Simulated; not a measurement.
# Sb2Na2TiO, PBE: a self-consistent calculation at fixed positions

Program: an electronic-structure code (development build), plane waves with its own PAW datasets. The cell is a crystal's, with a point defect. It was generated, and needn't be a real material.

## Input

Lengths are in Å, energies in eV and positions fractional. Keys for the starting density, mixing and convergence are left out.

```yaml
crystal:
  lattice:
    - [0.001053, 4.151898, 0.00181]
    - [4.166857, 0.001053, -0.002559]
    - [2.089056, 2.072866, -8.295128]
  atoms:
    - { symbol: Sb, position: [0.097779, 0.122725, 0.740513] }
    - { symbol: Sb, position: [0.839779, 0.895448, 0.23381] }
    - { symbol: Na, position: [0.350764, 0.335027, 0.358705] }
    - { symbol: Na, position: [0.710721, 0.688823, 0.614492] }
    - { symbol: Ti, position: [0.040799, 0.452693, 0.003563] }
    - { symbol: O, position: [0.492289, 0.56546, 0.972471] }
kpoints:
  mp_grid: { grid: [5, 5, 2], shift: [0.5, 0.5, 0.0] }
magnetization:
  spin_polarized: false
scf:
  occupations: { method: fermi_dirac }
hamiltonian:
  pseudopotentials: { kind: paw }
  xc: pbe
basis:
  ecutwfc: 420
```

## Result

- Free energy: -19010.4637 eV per cell, -3168.4106 eV per atom (its zero depends on the PAW datasets)
- Energy extrapolated to zero smearing: -19010.4127 eV per cell
- Valence electrons: 66
- k-points at the start of the run: 26
- Spin: not polarised

Electrons near each atom are the smooth valence density's integral over a sphere (radii in Å: Sb 1.40, Na 1.40, Ti 1.40, O 0.95). The spheres may overlap, only waves up to 11 Å⁻¹ are summed, and the values aren't ionic charges.

| Atom | Electrons |
|---|---|
| Sb 1 | 13.05 |
| Sb 2 | 13.16 |
| Na 3 | 8.33 |
| Na 4 | 8.32 |
| Ti 5 | 10.93 |
| O 6 | 5.54 |

Long-wave Fourier components of the smooth valence density, as its integral over the cell times exp(-iG·r), in electrons:

| h k l | d, Å | Re | Im |
|---|---|---|---|
| 0 0 1 | 8.295 | 5.64 | -0.19 |
| 0 0 2 | 4.147 | -8.67 | -2.29 |
| 0 1 1 | 4.043 | -3.73 | -0.89 |
| 0 1 0 | 4.040 | -3.09 | -0.96 |
| 1 0 0 | 4.029 | 11.9 | 1.67 |
| 1 0 1 | 4.027 | 13.7 | 1.38 |
| 0 1 2 | 3.330 | -13.6 | -1.95 |
| 0 1 -1 | 3.326 | -10.5 | -0.21 |
| 1 0 -1 | 3.322 | 1.77 | -6.38 |
| 1 0 2 | 3.319 | 3.81 | -8.98 |
| 1 1 1 | 2.942 | 27.2 | 0.46 |
| 1 -1 0 | 2.940 | 27.8 | 8.58 |
| 1 1 2 | 2.773 | -12.3 | 0.89 |
| 1 -1 -1 | 2.773 | -11.9 | 6.35 |

This state isn't known to be the ground state.
